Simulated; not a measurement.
# Cu2CaS2, a composed functional: a self-consistent calculation at fixed positions

Program: an electronic-structure code (development build), plane waves with its own PAW datasets. The cell is strained, with displaced atoms. It was generated, and needn't be a real material.

## Input

Lengths are in Å, energies in eV and positions fractional. Keys for the starting density, mixing and convergence are left out.

```yaml
crystal:
  lattice:
    - [1.996357, 3.462349, 0.039161]
    - [-2.012092, 3.471433, 0.029749]
    - [0.015582, 0.065868, 6.541691]
  atoms:
    - { symbol: Cu, position: [0.325996, 0.359278, 0.369383] }
    - { symbol: Cu, position: [0.693223, 0.663786, 0.617003] }
    - { symbol: Ca, position: [0.00631, 0.998087, 0.003913] }
    - { symbol: S, position: [0.282545, 0.387924, 0.71899] }
    - { symbol: S, position: [0.760656, 0.593076, 0.236206] }
kpoints:
  mp_grid: { grid: [5, 5, 3], shift: [0.0, 0.5, 0.0] }
magnetization:
  spin_polarized: false
scf:
  occupations: { method: fermi_dirac }
  lower_state_search: "off"
hamiltonian:
  pseudopotentials: { kind: paw }
  xc:
    exchange: { pbe: { weight: 1.0, kappa: 0.915, mu: 0.2013 } }
    correlation: { pbe: { weight: 1.0, beta: 0.0807 } }
basis:
  ecutwfc: 420
```

## Result

- Free energy: -16842.2913 eV per cell, -3368.4583 eV per atom (its zero depends on the PAW datasets)
- Energy extrapolated to zero smearing: -16842.2912 eV per cell
- Valence electrons: 60
- k-points at the start of the run: 38
- Spin: not polarised

Electrons near each atom are the smooth valence density's integral over a sphere (radii in Å: Cu 1.40, Ca 1.40, S 1.32). The spheres may overlap, only waves up to 11 Å⁻¹ are summed, and the values aren't ionic charges.

| Atom | Electrons |
|---|---|
| Cu 1 | 18.66 |
| Cu 2 | 18.58 |
| Ca 3 | 8.49 |
| S 4 | 5.52 |
| S 5 | 5.53 |

Long-wave Fourier components of the smooth valence density, as its integral over the cell times exp(-iG·r), in electrons:

| h k l | d, Å | Re | Im |
|---|---|---|---|
| 0 0 1 | 6.541 | -17.4 | -1.36 |
| 0 1 0 | 3.477 | -16.8 | 1.06 |
| 1 1 0 | 3.466 | -13.0 | 2.18 |
| 1 0 0 | 3.463 | -6.58 | 0.60 |
| 0 0 2 | 3.270 | 0.64 | -1.97 |
| 1 1 1 | 3.088 | 29.7 | -3.17 |
| 1 0 1 | 3.079 | 0.81 | -0.15 |
| 0 1 1 | 3.078 | 4.31 | 0.78 |
| 0 1 -1 | 3.063 | 31.4 | -2.87 |
| 1 0 -1 | 3.043 | 27.6 | -1.38 |
| 1 1 -1 | 3.038 | 3.37 | 0.18 |
| 1 1 2 | 2.403 | -15.9 | 1.13 |
| 1 0 2 | 2.395 | 28.0 | 0.14 |
| 0 1 2 | 2.389 | 27.6 | 0.88 |

This state isn't known to be the ground state.
